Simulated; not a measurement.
# VZn7F16, PBE +U: a self-consistent calculation at fixed positions

Program: an electronic-structure code (development build), plane waves with its own PAW datasets. The cell is a crystal's, with a point defect. It was generated, and needn't be a real material.

## Input

Lengths are in Å, energies in eV and positions fractional. Keys for the starting density, mixing and convergence are left out.

```yaml
crystal:
  lattice:
    - [4.76252893, 4.76252893, 0.0]
    - [-4.76252893, 4.76252893, 0.0]
    - [0.0, 0.0, 6.28653818]
  atoms:
    - { symbol: V, position: [0.0, 0.0, 0.0], spin: 1.0 }
    - { symbol: Zn, position: [0.0, 0.0, 0.5] }
    - { symbol: Zn, position: [0.5, 0.5, 0.0] }
    - { symbol: Zn, position: [0.5, 0.5, 0.5] }
    - { symbol: Zn, position: [0.5, 0.0, 0.25] }
    - { symbol: Zn, position: [0.5, 0.0, 0.75] }
    - { symbol: Zn, position: [0.0, 0.5, 0.25] }
    - { symbol: Zn, position: [0.0, 0.5, 0.75] }
    - { symbol: F, position: [0.304, 0.0, 0.0] }
    - { symbol: F, position: [0.304, 0.0, 0.5] }
    - { symbol: F, position: [0.804, 0.5, 0.0] }
    - { symbol: F, position: [0.804, 0.5, 0.5] }
    - { symbol: F, position: [0.696, 0.0, 0.0] }
    - { symbol: F, position: [0.696, 0.0, 0.5] }
    - { symbol: F, position: [0.196, 0.5, 0.0] }
    - { symbol: F, position: [0.196, 0.5, 0.5] }
    - { symbol: F, position: [0.5, 0.696, 0.25] }
    - { symbol: F, position: [0.5, 0.696, 0.75] }
    - { symbol: F, position: [0.0, 0.196, 0.25] }
    - { symbol: F, position: [0.0, 0.196, 0.75] }
    - { symbol: F, position: [0.5, 0.304, 0.25] }
    - { symbol: F, position: [0.5, 0.304, 0.75] }
    - { symbol: F, position: [0.0, 0.804, 0.25] }
    - { symbol: F, position: [0.0, 0.804, 0.75] }
kpoints:
  mp_grid: { grid: [3, 3, 3], shift: [0.5, 0.5, 0.5] }
magnetization:
  spin_polarized: true
scf:
  occupations: { method: fermi_dirac, width: 0.0861 }
hamiltonian:
  pseudopotentials: { kind: paw }
  xc: pbe
  hubbard:
    projectors: all-electron-ortho-atomic
    sites: [{ species: V, l: d, u_eff: 6.24 }]
basis:
  ecutwfc: 420
total_charge: 2
```

## Result

- Free energy: -39098.3088 eV per cell, -1629.0962 eV per atom (its zero depends on the PAW datasets)
- Energy extrapolated to zero smearing: -39098.2033 eV per cell
- Valence electrons: 207
- k-points at the start of the run: 8
- Spin: collinear

Electrons near each atom are the smooth valence density's integral over a sphere (radii in Å: V 1.40, Zn 1.40, F 0.96). The spheres may overlap, only waves up to 11 Å⁻¹ are summed, and the values aren't ionic charges. The spin moments are the program's own, from other spheres that don't overlap.

| Atom | Electrons | Spin moment, μB |
|---|---|---|
| V 1 | 11.95 | 1.63 |
| Zn 2 | 11.42 | -0.01 |
| Zn 3 | 11.39 | -0.01 |
| Zn 4 | 11.39 | -0.01 |
| Zn 5 | 11.39 | -0.01 |
| Zn 6 | 11.39 | -0.01 |
| Zn 7 | 11.39 | 0.00 |
| Zn 8 | 11.39 | 0.00 |
| F 9 | 6.73 | -0.01 |
| F 10 | 6.70 | -0.01 |
| F 11 | 6.70 | 0.00 |
| F 12 | 6.70 | 0.00 |
| F 13 | 6.73 | -0.01 |
| F 14 | 6.70 | -0.01 |
| F 15 | 6.70 | 0.00 |
| F 16 | 6.70 | 0.00 |
| F 17 | 6.70 | -0.01 |
| F 18 | 6.70 | -0.01 |
| F 19 | 6.73 | -0.01 |
| F 20 | 6.73 | -0.01 |
| F 21 | 6.70 | -0.01 |
| F 22 | 6.70 | -0.01 |
| F 23 | 6.73 | -0.01 |
| F 24 | 6.73 | -0.01 |

Eigenvalues of the Hubbard occupation matrices (spin up; spin down):

- V 1 3d: 0.07 0.17 0.18 0.99 0.99; 0.04 0.04 0.05 0.14 0.15

Long-wave Fourier components of the smooth valence density, as its integral over the cell times exp(-iG·r), in electrons:

| h k l | d, Å | Re | Im |
|---|---|---|---|
| 0 1 0 | 6.735 | 0.46 | 0.00 |
| 1 0 0 | 6.735 | 0.47 | 0.00 |
| 0 0 1 | 6.287 | 0.37 | 0.00 |
| 1 1 0 | 4.763 | 0.21 | 0.00 |
| 1 -1 0 | 4.763 | 0.21 | 0.00 |
| 0 1 1 | 4.596 | 0.10 | 0.00 |
| 0 1 -1 | 4.596 | 0.10 | 0.00 |
| 1 0 1 | 4.596 | 0.19 | 0.00 |
| 1 0 -1 | 4.596 | 0.19 | 0.00 |
| 0 2 0 | 3.368 | 80.2 | 0.00 |
| 2 0 0 | 3.368 | 80.2 | 0.00 |
| 0 0 2 | 3.143 | -0.34 | 0.00 |
| 1 2 0 | 3.012 | -0.15 | 0.00 |
| 1 -2 0 | 3.012 | -0.15 | 0.00 |

This state isn't known to be the ground state.
